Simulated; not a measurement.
# Tl3S3As, a composed functional: a self-consistent calculation at fixed positions

Program: an electronic-structure code (development build), plane waves with its own PAW datasets. The cell is a known structure type with other elements put in, then strained and with its atoms displaced. It was generated, and needn't be a real material.

## Input

Lengths are in Å, energies in eV and positions fractional. Keys for the starting density, mixing and convergence are left out.

```yaml
crystal:
  lattice:
    - [4.820655, 2.794228, 2.165655]
    - [-4.749997, 2.726724, 2.099529]
    - [-0.023131, -5.690966, 2.337433]
  atoms:
    - { symbol: Tl, position: [0.186401, 0.191844, 0.613489] }
    - { symbol: Tl, position: [0.615299, 0.211104, 0.236755] }
    - { symbol: Tl, position: [0.191782, 0.603014, 0.251024] }
    - { symbol: S, position: [0.646381, 0.633204, 0.049496] }
    - { symbol: S, position: [0.942238, 0.618512, 0.602117] }
    - { symbol: S, position: [0.651591, 0.990858, 0.632767] }
    - { symbol: As, position: [0.765105, 0.772869, 0.73184] }
kpoints:
  mp_grid: { grid: [2, 2, 2], shift: [0, 0, 0] }
magnetization:
  spin_polarized: false
scf:
  occupations: { method: cold, width: 0.2278 }
hamiltonian:
  pseudopotentials: { kind: paw }
  xc: { preset: r2scan0, exx: 0.075 }
basis:
  ecutwfc: 500
```

## Result

The hybrid ran on the mesh above. Its free energy and density were then corrected to a 4×4×4 mesh, by adding the change that an r2SCAN run showed between the two meshes.

- Free energy: -41950.6959 eV per cell, -5992.9566 eV per atom (its zero depends on the PAW datasets)
- Valence electrons: 72
- k-points at the start of the run: 8
- Spin: not polarised

Electrons near each atom are the smooth valence density's integral over a sphere (radii in Å: Tl 1.40, S 1.32, As 1.40). The spheres may overlap, only waves up to 11 Å⁻¹ are summed, and the values aren't ionic charges.

| Atom | Electrons |
|---|---|
| Tl 1 | 11.20 |
| Tl 2 | 11.31 |
| Tl 3 | 11.23 |
| S 4 | 5.16 |
| S 5 | 6.11 |
| S 6 | 6.06 |
| As 7 | 15.53 |

Long-wave Fourier components of the smooth valence density, as its integral over the cell times exp(-iG·r), in electrons:

| h k l | d, Å | Re | Im |
|---|---|---|---|
| 0 0 1 | 5.329 | -10.7 | 3.63 |
| 1 0 0 | 5.152 | 0.01 | 9.51 |
| 0 1 0 | 5.067 | -1.99 | 6.13 |
| 1 0 -1 | 4.883 | 3.79 | -3.15 |
| 0 1 -1 | 4.821 | 5.01 | -6.45 |
| 1 -1 0 | 4.785 | 5.97 | 0.00 |
| 1 -1 1 | 3.565 | -3.78 | 26.0 |
| 1 -1 -1 | 3.555 | -1.02 | -27.0 |
| 1 1 -1 | 3.477 | -3.06 | 21.8 |
| 1 0 1 | 3.104 | -14.7 | 10.5 |
| 0 1 1 | 3.082 | -12.8 | 11.9 |
| 1 1 0 | 3.021 | -14.3 | 10.9 |
| 1 0 -2 | 2.928 | 0.59 | -4.95 |
| 0 1 -2 | 2.917 | 2.83 | -3.17 |

This state isn't known to be the ground state.
